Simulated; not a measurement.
# RbO2, PBE with spin-orbit coupling: a self-consistent calculation at fixed positions

Program: an electronic-structure code (development build), plane waves with its own PAW datasets. The cell matches entry 1538157 of the Crystallography Open Database, at 1.020 times its volume per atom.

## Input

Lengths are in Å, energies in eV and positions fractional. Keys for the starting density, mixing and convergence are left out.

```yaml
crystal:
  lattice:
    - [-2.1399036, 2.1399036, 3.54503315]
    - [2.1399036, -2.1399036, 3.54503315]
    - [2.1399036, 2.1399036, -3.54503315]
  atoms:
    - { symbol: Rb, position: [0.0, 0.0, 0.0] }
    - { symbol: O, position: [0.405, 0.405, 0.0] }
    - { symbol: O, position: [0.595, 0.595, 0.0] }
kpoints:
  mp_grid: { grid: [5, 5, 6], shift: [0.5, 0.5, 0.5] }
magnetization:
  noncollinear: true
  spin_orbit: true
scf:
  occupations: { method: fermi_dirac }
hamiltonian:
  pseudopotentials: { kind: paw_fr }
  xc: pbe
basis:
  ecutwfc: 420
```

## Result

- Free energy: -4400.2467 eV per cell, -1466.7489 eV per atom (its zero depends on the PAW datasets)
- Energy extrapolated to zero smearing: -4400.1618 eV per cell
- Valence electrons: 21
- k-points at the start of the run: 45
- Spin: spinor wavefunctions, with every site's spin moment under 0.01 μB

Electrons near each atom are the smooth valence density's integral over a sphere (radii in Å: Rb 1.40, O 0.95). The spheres may overlap, only waves up to 11 Å⁻¹ are summed, and the values aren't ionic charges.

| Atom | Electrons |
|---|---|
| Rb 1 | 7.45 |
| O 2 | 5.70 |
| O 3 | 5.70 |

Long-wave Fourier components of the smooth valence density, as its integral over the cell times exp(-iG·r), in electrons:

| h k l | d, Å | Re | Im |
|---|---|---|---|
| 0 1 0 | 3.664 | -2.81 | 0.00 |
| 0 1 -1 | 3.664 | -2.81 | 0.00 |
| 1 0 0 | 3.664 | -2.81 | 0.00 |
| 1 0 -1 | 3.664 | -2.81 | 0.00 |
| 1 1 -1 | 3.545 | 8.36 | 0.00 |
| 0 0 1 | 3.026 | 12.9 | 0.00 |
| 1 -1 0 | 3.026 | 12.9 | 0.00 |
| 0 2 -1 | 2.302 | 5.10 | 0.00 |
| 1 1 0 | 2.302 | 5.10 | 0.00 |
| 1 1 -2 | 2.302 | 5.10 | 0.00 |
| 2 0 -1 | 2.302 | 5.10 | 0.00 |
| 1 -1 1 | 2.140 | 8.43 | 0.00 |
| 1 -1 -1 | 2.140 | 8.43 | 0.00 |
| 1 2 -2 | 2.069 | 3.68 | 0.00 |

A later search on this cell and these settings reached a state 49 meV per atom lower, so the state above isn't the ground state.
